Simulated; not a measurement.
# BiO3Au, r2SCAN: a self-consistent calculation at fixed positions

Program: an electronic-structure code (development build), plane waves with its own PAW datasets. The system is an isolated atom, molecule or cluster in a periodic box.

## Input

Lengths are in Å, energies in eV and positions fractional. Keys for the starting density, mixing and convergence are left out.

```yaml
crystal:
  lattice:
    - [9.756859, 0.0, 0.0]
    - [0.0, 10.739222, 0.0]
    - [0.0, 0.0, 11.311495]
  atoms:
    - { symbol: Bi, position: [0.502911326, 0.642416423, 0.532907589] }
    - { symbol: O, position: [0.606413322, 0.444639941, 0.535257224] }
    - { symbol: Au, position: [0.498460139, 0.357583577, 0.653130872] }
    - { symbol: O, position: [0.521102284, 0.575823587, 0.339492668] }
    - { symbol: O, position: [0.393586678, 0.52765065, 0.660507332] }
kpoints:
  mp_grid: { grid: [1, 1, 1], shift: [0.0, 0.0, 0.0] }
magnetization:
  spin_polarized: false
scf:
  occupations: { method: fermi_dirac }
  lower_state_search: "off"
hamiltonian:
  pseudopotentials: { kind: paw }
  xc: r2scan
basis:
  ecutwfc: 500
```

## Result

- Free energy: -27268.1496 eV per cell, -5453.6299 eV per atom (its zero depends on the PAW datasets)
- Energy extrapolated to zero smearing: -27268.0520 eV per cell
- Valence electrons: 52
- k-points at the start of the run: 1
- Spin: not polarised

Electrons near each atom are the smooth valence density's integral over a sphere (radii in Å: Bi 1.40, O 0.95, Au 1.40). The spheres may overlap, only waves up to 11 Å⁻¹ are summed, and the values aren't ionic charges.

| Atom | Electrons |
|---|---|
| Bi 1 | 12.61 |
| O 2 | 5.49 |
| Au 3 | 17.77 |
| O 4 | 5.31 |
| O 5 | 5.49 |

Long-wave Fourier components of the smooth valence density, as its integral over the cell times exp(-iG·r), in electrons:

| h k l | d, Å | Re | Im |
|---|---|---|---|
| 0 0 1 | 11.312 | -36.2 | 18.8 |
| 0 1 0 | 10.739 | -37.1 | -1.54 |
| 1 0 0 | 9.757 | -46.8 | 0.89 |
| 0 1 1 | 7.788 | 36.4 | -14.4 |
| 0 1 -1 | 7.788 | 14.8 | 10.1 |
| 1 0 1 | 7.388 | 35.5 | -18.7 |
| 1 0 -1 | 7.388 | 29.4 | 14.4 |
| 1 1 0 | 7.221 | 34.1 | 0.82 |
| 1 -1 0 | 7.221 | 31.6 | -1.94 |
| 1 1 1 | 6.087 | -36.9 | 15.4 |
| 1 1 -1 | 6.087 | -10.3 | -7.33 |
| 1 -1 1 | 6.087 | -14.0 | 9.02 |
| 1 -1 -1 | 6.087 | -29.0 | -9.79 |
| 0 0 2 | 5.656 | 5.36 | -22.3 |

This state isn't known to be the ground state.
